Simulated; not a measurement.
# Sn8Nd4Li4, a composed functional: a self-consistent calculation at fixed positions

Program: an electronic-structure code (development build), plane waves with its own PAW datasets. The cell is a known structure type with other elements put in, then strained and with its atoms displaced. It was generated, and needn't be a real material.

## Input

Lengths are in Å, energies in eV and positions fractional. Keys for the starting density, mixing and convergence are left out.

```yaml
crystal:
  lattice:
    - [8.319426, 0.001666, 0.000515]
    - [0.000843, 4.216386, 0.002985]
    - [0.000706, 0.008071, 11.41485]
  atoms:
    - { symbol: Sn, position: [0.231529, 0.251519, 0.069416] }
    - { symbol: Sn, position: [0.280843, 0.755778, 0.565085] }
    - { symbol: Sn, position: [0.71885, 0.254976, 0.436791] }
    - { symbol: Sn, position: [0.773683, 0.745499, 0.932071] }
    - { symbol: Sn, position: [0.154963, 0.252723, 0.684969] }
    - { symbol: Sn, position: [0.347448, 0.777941, 0.186586] }
    - { symbol: Sn, position: [0.64513, 0.259171, 0.811818] }
    - { symbol: Sn, position: [0.843206, 0.744385, 0.313748] }
    - { symbol: Nd, position: [0.132799, 0.251237, 0.367437] }
    - { symbol: Nd, position: [0.358978, 0.756998, 0.868552] }
    - { symbol: Nd, position: [0.64336, 0.262215, 0.135521] }
    - { symbol: Nd, position: [0.866956, 0.756844, 0.636759] }
    - { symbol: Li, position: [0.490119, 0.256404, 0.61329] }
    - { symbol: Li, position: [0.008356, 0.757022, 0.108061] }
    - { symbol: Li, position: [0.995369, 0.265115, 0.892714] }
    - { symbol: Li, position: [0.505893, 0.752913, 0.382578] }
kpoints:
  mp_grid: { grid: [2, 4, 2], shift: [0.5, 0.0, 0.0] }
magnetization:
  spin_polarized: false
scf:
  occupations: { method: fermi_dirac }
  lower_state_search: "off"
hamiltonian:
  pseudopotentials: { kind: paw }
  xc: { exchange: { pbe: 0.51, rpw86: 0.49 }, correlation: pbe }
basis:
  ecutwfc: 420
```

## Result

- Free energy: -78650.3043 eV per cell, -4915.6440 eV per atom (its zero depends on the PAW datasets)
- Energy extrapolated to zero smearing: -78648.9840 eV per cell
- Valence electrons: 180
- k-points at the start of the run: 8
- Spin: not polarised

Electrons near each atom are the smooth valence density's integral over a sphere (radii in Å: Sn 1.40, Nd 1.40, Li 1.40). The spheres may overlap, only waves up to 11 Å⁻¹ are summed, and the values aren't ionic charges.

| Atom | Electrons |
|---|---|
| Sn 1 | 12.48 |
| Sn 2 | 12.44 |
| Sn 3 | 12.43 |
| Sn 4 | 12.44 |
| Sn 5 | 12.46 |
| Sn 6 | 12.49 |
| Sn 7 | 12.45 |
| Sn 8 | 12.45 |
| Nd 9 | 11.50 |
| Nd 10 | 11.50 |
| Nd 11 | 11.50 |
| Nd 12 | 11.50 |
| Li 13 | 2.81 |
| Li 14 | 2.74 |
| Li 15 | 2.73 |
| Li 16 | 2.80 |

Long-wave Fourier components of the smooth valence density, as its integral over the cell times exp(-iG·r), in electrons:

| h k l | d, Å | Re | Im |
|---|---|---|---|
| 0 0 1 | 11.415 | -0.27 | -0.02 |
| 1 0 0 | 8.319 | -1.42 | -0.34 |
| 1 0 1 | 6.724 | -15.5 | -0.20 |
| 1 0 -1 | 6.723 | -16.3 | -0.13 |
| 0 0 2 | 5.707 | -4.59 | -0.49 |
| 1 0 2 | 4.707 | -28.3 | -0.76 |
| 1 0 -2 | 4.706 | 28.1 | -0.40 |
| 0 1 0 | 4.216 | 0.19 | -0.13 |
| 2 0 0 | 4.160 | -49.4 | 0.31 |
| 0 1 1 | 3.957 | 0.32 | -0.37 |
| 0 1 -1 | 3.953 | -0.65 | 1.54 |
| 2 0 1 | 3.909 | 2.29 | 2.12 |
| 2 0 -1 | 3.908 | -4.31 | -0.27 |
| 0 0 3 | 3.805 | -0.58 | 0.09 |

This state isn't known to be the ground state.
